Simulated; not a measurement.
# Cl4, a composed functional: a self-consistent calculation at fixed positions

Program: an electronic-structure code (development build), plane waves with its own PAW datasets. The cell is a crystal's, with a point defect. It was generated, and needn't be a real material.

## Input

Lengths are in Å, energies in eV and positions fractional. Keys for the starting density, mixing and convergence are left out.

```yaml
crystal:
  lattice:
    - [4.03211, 4.251405, 0.048452]
    - [4.060814, -4.278741, -0.052247]
    - [0.001704, -0.043057, -3.518357]
  atoms:
    - { symbol: Cl, position: [0.150299, 0.879279, 0.495092] }
    - { symbol: Cl, position: [0.767411, 0.204854, 0.43861] }
    - { symbol: Cl, position: [0.220318, 0.269034, 0.917581] }
    - { symbol: Cl, position: [0.664187, 0.725061, 0.971933] }
kpoints:
  mp_grid: { grid: [3, 3, 5], shift: [0.0, 0.5, 0.0] }
magnetization:
  spin_polarized: false
scf:
  occupations: { method: fermi_dirac }
  lower_state_search: "off"
hamiltonian:
  pseudopotentials: { kind: paw }
  xc:
    exchange: { pbe: { weight: 1.0, kappa: 0.78, mu: 0.141 } }
    correlation: pbe
basis:
  ecutwfc: 420
```

## Result

- Free energy: -4243.7186 eV per cell, -1060.9296 eV per atom (its zero depends on the PAW datasets)
- Energy extrapolated to zero smearing: -4243.5186 eV per cell
- Valence electrons: 28
- k-points at the start of the run: 23
- Spin: not polarised

Electrons near each atom are the smooth valence density's integral over a sphere (radii in Å: Cl 1.28). The spheres may overlap, only waves up to 11 Å⁻¹ are summed, and the values aren't ionic charges.

| Atom | Electrons |
|---|---|
| Cl 1 | 5.81 |
| Cl 2 | 5.81 |
| Cl 3 | 5.81 |
| Cl 4 | 5.82 |

Long-wave Fourier components of the smooth valence density, as its integral over the cell times exp(-iG·r), in electrons:

| h k l | d, Å | Re | Im |
|---|---|---|---|
| 0 1 0 | 5.890 | 4.21 | -1.59 |
| 1 0 0 | 5.851 | 2.08 | 0.42 |
| 1 -1 0 | 4.264 | 4.00 | 0.33 |
| 1 1 0 | 4.046 | 0.91 | -3.39 |
| 0 0 1 | 3.518 | -0.26 | 1.10 |
| 0 1 1 | 3.043 | -4.35 | 0.29 |
| 1 0 -1 | 3.036 | -5.86 | -0.20 |
| 0 1 -1 | 2.997 | -4.05 | 1.84 |
| 1 0 1 | 2.994 | -1.15 | -0.58 |
| 0 2 0 | 2.945 | -8.95 | 1.32 |
| 2 0 0 | 2.925 | -8.68 | -6.35 |
| 1 -1 -1 | 2.746 | 8.28 | 0.82 |
| 1 -2 0 | 2.688 | -4.53 | -4.19 |
| 1 -1 1 | 2.682 | 7.36 | 6.26 |

This state isn't known to be the ground state.
